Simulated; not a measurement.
# CH4, a composed functional: a self-consistent calculation at fixed positions

Program: an electronic-structure code (development build), plane waves with its own PAW datasets. The system is an isolated atom, molecule or cluster in a periodic box.

## Input

Lengths are in Å, energies in eV and positions fractional. Keys for the starting density, mixing and convergence are left out.

```yaml
crystal:
  lattice:
    - [13.492762, 0.0, 0.0]
    - [0.0, 13.604519, 0.0]
    - [0.0, 0.0, 13.42097]
  atoms:
    - { symbol: C, position: [0.518183818, 0.497956156, 0.473098601] }
    - { symbol: H, position: [0.559827412, 0.563443297, 0.465157266] }
    - { symbol: H, position: [0.555160037, 0.436556703, 0.44252716] }
    - { symbol: H, position: [0.513627045, 0.477618015, 0.55747284] }
    - { symbol: H, position: [0.440172588, 0.505311426, 0.448124828] }
kpoints:
  mp_grid: { grid: [1, 1, 1], shift: [0, 0, 0] }
magnetization:
  spin_polarized: false
scf:
  occupations: { method: fermi_dirac }
hamiltonian:
  pseudopotentials: { kind: paw }
  xc:
    exchange: hjs_pbesol
    correlation: pbesol
    exx: { coeff: 0.27, omega: 0.169 }
basis:
  ecutwfc: 420
```

## Result

- Free energy: -312.2620 eV per cell, -62.4524 eV per atom (its zero depends on the PAW datasets)
- Valence electrons: 8
- k-points at the start of the run: 1
- Spin: not polarised

Electrons near each atom are the smooth valence density's integral over a sphere (radii in Å: C 1.06, H 0.66). The spheres may overlap, only waves up to 11 Å⁻¹ are summed, and the values aren't ionic charges.

| Atom | Electrons |
|---|---|
| C 1 | 4.58 |
| H 2 | 0.91 |
| H 3 | 0.91 |
| H 4 | 0.79 |
| H 5 | 0.84 |

Long-wave Fourier components of the smooth valence density, as its integral over the cell times exp(-iG·r), in electrons:

| h k l | d, Å | Re | Im |
|---|---|---|---|
| 0 1 0 | 13.604 | -7.66 | -0.15 |
| 1 0 0 | 13.493 | -7.60 | 0.86 |
| 0 0 1 | 13.421 | -7.55 | -1.18 |
| 1 1 0 | 9.580 | 7.29 | -0.64 |
| 1 -1 0 | 9.580 | 7.25 | -0.94 |
| 0 1 1 | 9.554 | 7.22 | 1.24 |
| 0 1 -1 | 9.554 | 7.24 | -0.99 |
| 1 0 1 | 9.515 | 7.30 | 0.28 |
| 1 0 -1 | 9.515 | 7.05 | -1.91 |
| 1 1 1 | 7.797 | -6.99 | -0.43 |
| 1 1 -1 | 7.797 | -6.78 | 1.68 |
| 1 -1 1 | 7.797 | -6.96 | -0.14 |
| 1 -1 -1 | 7.797 | -6.75 | 1.91 |
| 0 2 0 | 6.802 | 6.72 | 0.28 |

This state isn't known to be the ground state.
